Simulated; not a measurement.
# Y2Cu6P5, r2SCAN: a self-consistent calculation at fixed positions

Program: an electronic-structure code (development build), plane waves with its own PAW datasets. The cell is a crystal's, with a point defect. It was generated, and needn't be a real material.

## Input

Lengths are in Å, energies in eV and positions fractional. Keys for the starting density, mixing and convergence are left out.

```yaml
crystal:
  lattice:
    - [-0.07124, 4.039143, 0.01371]
    - [4.120796, -0.07124, 0.064644]
    - [1.831217, 1.9429, -11.797106]
  atoms:
    - { symbol: "Y", position: [0.287995, 0.3758, 0.309924] }
    - { symbol: "Y", position: [0.626332, 0.674786, 0.725349] }
    - { symbol: Cu, position: [0.033404, 0.578129, 0.888381], spin: 1.0 }
    - { symbol: Cu, position: [0.563419, 0.038728, 0.892009], spin: 1.0 }
    - { symbol: Cu, position: [0.955748, 0.494213, 0.086855], spin: 1.0 }
    - { symbol: Cu, position: [0.430501, 0.949816, 0.071045], spin: 1.0 }
    - { symbol: Cu, position: [0.784538, 0.287587, 0.506442], spin: 1.0 }
    - { symbol: P, position: [0.182341, 0.753804, 0.506007] }
    - { symbol: P, position: [0.506712, 0.471879, 0.019229] }
    - { symbol: P, position: [0.12564, 0.102794, 0.783958] }
    - { symbol: P, position: [0.921757, 0.917291, 0.192987] }
    - { symbol: Cu, position: [0.162586, 0.172956, 0.588674], spin: 1.0 }
    - { symbol: P, position: [0.793526, 0.785308, 0.395801] }
kpoints:
  mp_grid: { grid: [5, 5, 2], shift: [0.5, 0.0, 0.5] }
magnetization:
  spin_polarized: true
scf:
  occupations: { method: fermi_dirac }
hamiltonian:
  pseudopotentials: { kind: paw }
  xc: r2scan
total_charge: -1
basis:
  ecutwfc: 500
```

## Result

- Free energy: -51291.7075 eV per cell, -3945.5160 eV per atom (its zero depends on the PAW datasets)
- Energy extrapolated to zero smearing: -51291.6338 eV per cell
- Valence electrons: 162
- k-points at the start of the run: 25
- Spin: collinear, with every site's spin moment under 0.01 μB

Electrons near each atom are the smooth valence density's integral over a sphere (radii in Å: Y 1.40, Cu 1.40, P 1.39). The spheres may overlap, only waves up to 11 Å⁻¹ are summed, and the values aren't ionic charges.

| Atom | Electrons |
|---|---|
| Y 1 | 8.87 |
| Y 2 | 8.98 |
| Cu 3 | 18.90 |
| Cu 4 | 19.07 |
| Cu 5 | 19.24 |
| Cu 6 | 19.37 |
| Cu 7 | 19.29 |
| P 8 | 5.07 |
| P 9 | 5.41 |
| P 10 | 4.89 |
| P 11 | 4.81 |
| Cu 12 | 19.50 |
| P 13 | 4.96 |

Long-wave Fourier components of the smooth valence density, as its integral over the cell times exp(-iG·r), in electrons:

| h k l | d, Å | Re | Im |
|---|---|---|---|
| 0 0 1 | 11.832 | 20.5 | 14.2 |
| 0 0 2 | 5.916 | 38.6 | -7.15 |
| 0 1 0 | 4.079 | -0.97 | -15.9 |
| 0 1 1 | 4.034 | 0.61 | 37.9 |
| 1 0 0 | 3.985 | 10.9 | 0.44 |
| 1 0 1 | 3.975 | -13.9 | -2.01 |
| 0 0 3 | 3.944 | -21.2 | 7.17 |
| 0 1 -1 | 3.699 | -2.54 | 22.5 |
| 1 0 -1 | 3.605 | -9.85 | -2.11 |
| 0 1 2 | 3.603 | -7.26 | -21.7 |
| 1 0 2 | 3.583 | -4.94 | -0.83 |
| 0 1 -2 | 3.157 | 13.1 | -12.6 |
| 1 0 -2 | 3.083 | 15.2 | 14.8 |
| 1 0 3 | 3.060 | -2.78 | -8.64 |

This state isn't known to be the ground state.
